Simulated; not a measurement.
# Dy4In2Ru4, r2SCAN +U: a self-consistent calculation at fixed positions

Program: an electronic-structure code (development build), plane waves with its own PAW datasets. The cell is a known structure type with other elements put in, at an estimated volume. It was generated, and needn't be a real material.

## Input

Lengths are in Å, energies in eV and positions fractional. Keys for the starting density, mixing and convergence are left out.

```yaml
crystal:
  lattice:
    - [7.20846635, 0.0, 0.0]
    - [0.0, 7.20846635, 0.0]
    - [0.0, 0.0, 4.11932107]
  atoms:
    - { symbol: Dy, position: [0.17813, 0.67813, 0.5], spin: 3.5 }
    - { symbol: Dy, position: [0.32187, 0.17813, 0.5], spin: 3.5 }
    - { symbol: Dy, position: [0.82187, 0.32187, 0.5], spin: 3.5 }
    - { symbol: Dy, position: [0.67813, 0.82187, 0.5], spin: 3.5 }
    - { symbol: In, position: [0.0, 0.0, 0.0] }
    - { symbol: In, position: [0.5, 0.5, 0.0] }
    - { symbol: Ru, position: [0.37847, 0.87847, 0.0], spin: 1.4 }
    - { symbol: Ru, position: [0.12153, 0.37847, 0.0], spin: 1.4 }
    - { symbol: Ru, position: [0.62153, 0.12153, 0.0], spin: 1.4 }
    - { symbol: Ru, position: [0.87847, 0.62153, 0.0], spin: 1.4 }
  symmetry: { detect: false, time_reversal: true }
kpoints:
  mp_grid: { grid: [3, 3, 5], shift: [0.5, 0.5, 0.5] }
magnetization:
  spin_polarized: true
scf:
  occupations: { method: fermi_dirac, width: 0.0554 }
hamiltonian:
  pseudopotentials: { kind: paw }
  xc: r2scan
  hubbard:
    projectors: all-electron-ortho-atomic
    sites: [{ species: Dy, l: f, u_eff: 5.71 }]
basis:
  ecutwfc: 500
```

## Result

- Free energy: -77261.8073 eV per cell, -7726.1807 eV per atom (its zero depends on the PAW datasets)
- Energy extrapolated to zero smearing: -77261.7795 eV per cell
- Valence electrons: 170
- k-points at the start of the run: 23
- Spin: collinear
- Total spin moment of the cell: about 20.2 μB

Electrons near each atom are the smooth valence density's integral over a sphere (radii in Å: Dy 1.40, In 1.40, Ru 1.40). The spheres may overlap, only waves up to 11 Å⁻¹ are summed, and the values aren't ionic charges. The spin moments are the program's own, from other spheres that don't overlap.

| Atom | Electrons | Spin moment, μB |
|---|---|---|
| Dy 1 | 17.79 | 5.10 |
| Dy 2 | 17.79 | 5.10 |
| Dy 3 | 17.79 | 5.10 |
| Dy 4 | 17.79 | 5.10 |
| In 5 | 11.60 | 0.00 |
| In 6 | 11.60 | 0.00 |
| Ru 7 | 15.25 | -0.21 |
| Ru 8 | 15.25 | -0.21 |
| Ru 9 | 15.25 | -0.21 |
| Ru 10 | 15.25 | -0.21 |

Long-wave Fourier components of the smooth valence density, as its integral over the cell times exp(-iG·r), in electrons:

| h k l | d, Å | Re | Im |
|---|---|---|---|
| 1 1 0 | 5.097 | -19.4 | 0.00 |
| 1 -1 0 | 5.097 | -19.4 | 0.00 |
| 0 0 1 | 4.119 | 7.42 | 0.00 |
| 0 2 0 | 3.604 | -15.4 | 0.00 |
| 2 0 0 | 3.604 | -15.4 | 0.00 |
| 1 2 0 | 3.224 | -8.43 | 0.00 |
| 1 -2 0 | 3.224 | 8.43 | 0.00 |
| 2 1 0 | 3.224 | 8.43 | 0.00 |
| 2 -1 0 | 3.224 | -8.43 | 0.00 |
| 1 1 1 | 3.204 | 4.65 | 0.00 |
| 1 1 -1 | 3.204 | 4.65 | 0.00 |
| 1 -1 1 | 3.204 | 4.65 | 0.00 |
| 1 -1 -1 | 3.204 | 4.65 | 0.00 |
| 0 2 1 | 2.712 | 44.0 | 0.00 |

This state isn't known to be the ground state. An open f shell has many self-consistent states, and a run often ends in a higher one.
